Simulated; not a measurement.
# As3In3Os2Ga4, r2SCAN: a self-consistent calculation at fixed positions

Program: an electronic-structure code (development build), plane waves with its own PAW datasets. The cell is a stack of two films. It was generated, and needn't be a real material.

## Input

Lengths are in Å, energies in eV and positions fractional. Keys for the starting density, mixing and convergence are left out.

```yaml
crystal:
  lattice:
    - [4.588456, -0.00666, 0.006797]
    - [-2.300193, 4.131622, 0.015696]
    - [0.02181, 0.068397, 14.428464]
  atoms:
    - { symbol: As, position: [0.717248, 0.177951, 0.131411] }
    - { symbol: As, position: [0.000745, 0.86424, 0.330671] }
    - { symbol: As, position: [0.438434, 0.544153, 0.542181] }
    - { symbol: In, position: [0.30842, 0.497834, 0.095704] }
    - { symbol: In, position: [0.726616, 0.2186, 0.284506] }
    - { symbol: In, position: [0.074276, 0.83371, 0.496688] }
    - { symbol: Os, position: [0.805045, 0.384408, 0.896974] }
    - { symbol: Os, position: [0.827232, 0.876488, 0.75121] }
    - { symbol: Ga, position: [0.256315, 0.388288, 0.801208] }
    - { symbol: Ga, position: [0.781429, 0.343479, 0.682931] }
    - { symbol: Ga, position: [0.317331, 0.871467, 0.88257] }
    - { symbol: Ga, position: [0.770672, 0.821148, 0.958816] }
kpoints:
  mp_grid: { grid: [5, 4, 2], shift: [0.0, 0.0, 0.5] }
magnetization:
  spin_polarized: false
scf:
  occupations: { method: methfessel_paxton, width: 0.1142 }
  lower_state_search: "off"
hamiltonian:
  pseudopotentials: { kind: paw }
  xc: r2scan
basis:
  ecutwfc: 500
```

## Result

- Free energy: -69379.7143 eV per cell, -5781.6429 eV per atom (its zero depends on the PAW datasets)
- Energy extrapolated to zero smearing: -69379.7144 eV per cell
- Valence electrons: 168
- k-points at the start of the run: 20
- Spin: not polarised

Electrons near each atom are the smooth valence density's integral over a sphere (radii in Å: As 1.40, In 1.40, Os 1.40, Ga 1.40). The spheres may overlap, only waves up to 11 Å⁻¹ are summed, and the values aren't ionic charges.

| Atom | Electrons |
|---|---|
| As 1 | 14.38 |
| As 2 | 14.15 |
| As 3 | 13.90 |
| In 4 | 11.44 |
| In 5 | 11.67 |
| In 6 | 11.49 |
| Os 7 | 15.04 |
| Os 8 | 14.78 |
| Ga 9 | 12.46 |
| Ga 10 | 11.94 |
| Ga 11 | 12.57 |
| Ga 12 | 12.30 |

Long-wave Fourier components of the smooth valence density, as its integral over the cell times exp(-iG·r), in electrons:

| h k l | d, Å | Re | Im |
|---|---|---|---|
| 0 0 1 | 14.428 | 16.8 | 21.0 |
| 0 0 2 | 7.214 | -7.80 | 15.8 |
| 0 0 3 | 4.809 | -14.7 | 5.53 |
| 0 1 0 | 4.128 | -3.62 | 2.31 |
| 1 -1 0 | 4.016 | -1.36 | 2.52 |
| 1 0 0 | 4.006 | 10.0 | 25.2 |
| 0 1 1 | 3.979 | -5.70 | -24.8 |
| 0 1 -1 | 3.959 | 6.82 | 3.08 |
| 1 -1 -1 | 3.870 | -10.7 | 5.78 |
| 1 0 1 | 3.867 | -5.82 | 9.61 |
| 1 -1 1 | 3.867 | -20.5 | 25.0 |
| 1 0 -1 | 3.853 | -8.28 | 13.0 |
| 0 0 4 | 3.607 | -4.20 | -13.7 |
| 0 1 2 | 3.598 | -29.5 | 40.4 |

This state isn't known to be the ground state.
